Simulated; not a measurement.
# TeRu, r2SCAN: a self-consistent calculation at fixed positions

Program: an electronic-structure code (development build), plane waves with its own PAW datasets. The cell is a known structure type with other elements put in, at an estimated volume. It was generated, and needn't be a real material.

## Input

Lengths are in Å, energies in eV and positions fractional. Keys for the starting density, mixing and convergence are left out.

```yaml
crystal:
  lattice:
    - [0.0, 2.90118959, 2.90118959]
    - [2.90118959, 0.0, 2.90118959]
    - [2.90118959, 2.90118959, 0.0]
  atoms:
    - { symbol: Te, position: [0.0, 0.0, 0.0] }
    - { symbol: Ru, position: [0.25, 0.25, 0.25] }
kpoints:
  mp_grid: { grid: [5, 5, 5], shift: [0.0, 0.0, 0.0] }
magnetization:
  spin_polarized: false
scf:
  occupations: { method: fermi_dirac }
  lower_state_search: "off"
hamiltonian:
  pseudopotentials: { kind: paw }
  xc: r2scan
basis:
  ecutwfc: 500
```

## Result

- Free energy: -12884.9399 eV per cell, -6442.4699 eV per atom (its zero depends on the PAW datasets)
- Energy extrapolated to zero smearing: -12884.9100 eV per cell
- Valence electrons: 32
- k-points at the start of the run: 10
- Spin: not polarised

Electrons near each atom are the smooth valence density's integral over a sphere (radii in Å: Te 1.40, Ru 1.40). The spheres may overlap, only waves up to 11 Å⁻¹ are summed, and the values aren't ionic charges.

| Atom | Electrons |
|---|---|
| Te 1 | 14.40 |
| Ru 2 | 15.36 |

Long-wave Fourier components of the smooth valence density, as its integral over the cell times exp(-iG·r), in electrons:

| h k l | d, Å | Re | Im |
|---|---|---|---|
| 0 0 1 | 3.350 | 10.2 | -10.6 |
| 0 1 0 | 3.350 | 10.2 | -10.6 |
| 1 0 0 | 3.350 | 10.2 | -10.6 |
| 1 1 1 | 3.350 | 10.2 | 10.6 |
| 0 1 1 | 2.901 | -0.33 | 0.00 |
| 1 0 1 | 2.901 | -0.33 | 0.00 |
| 1 1 0 | 2.901 | -0.33 | 0.00 |
| 0 1 -1 | 2.051 | 12.2 | 0.00 |
| 1 0 -1 | 2.051 | 12.2 | 0.00 |
| 1 1 2 | 2.051 | 12.2 | 0.00 |
| 1 2 1 | 2.051 | 12.2 | 0.00 |
| 1 -1 0 | 2.051 | 12.2 | 0.00 |
| 2 1 1 | 2.051 | 12.2 | 0.00 |
| 0 1 2 | 1.750 | 4.88 | 4.48 |

This state isn't known to be the ground state.
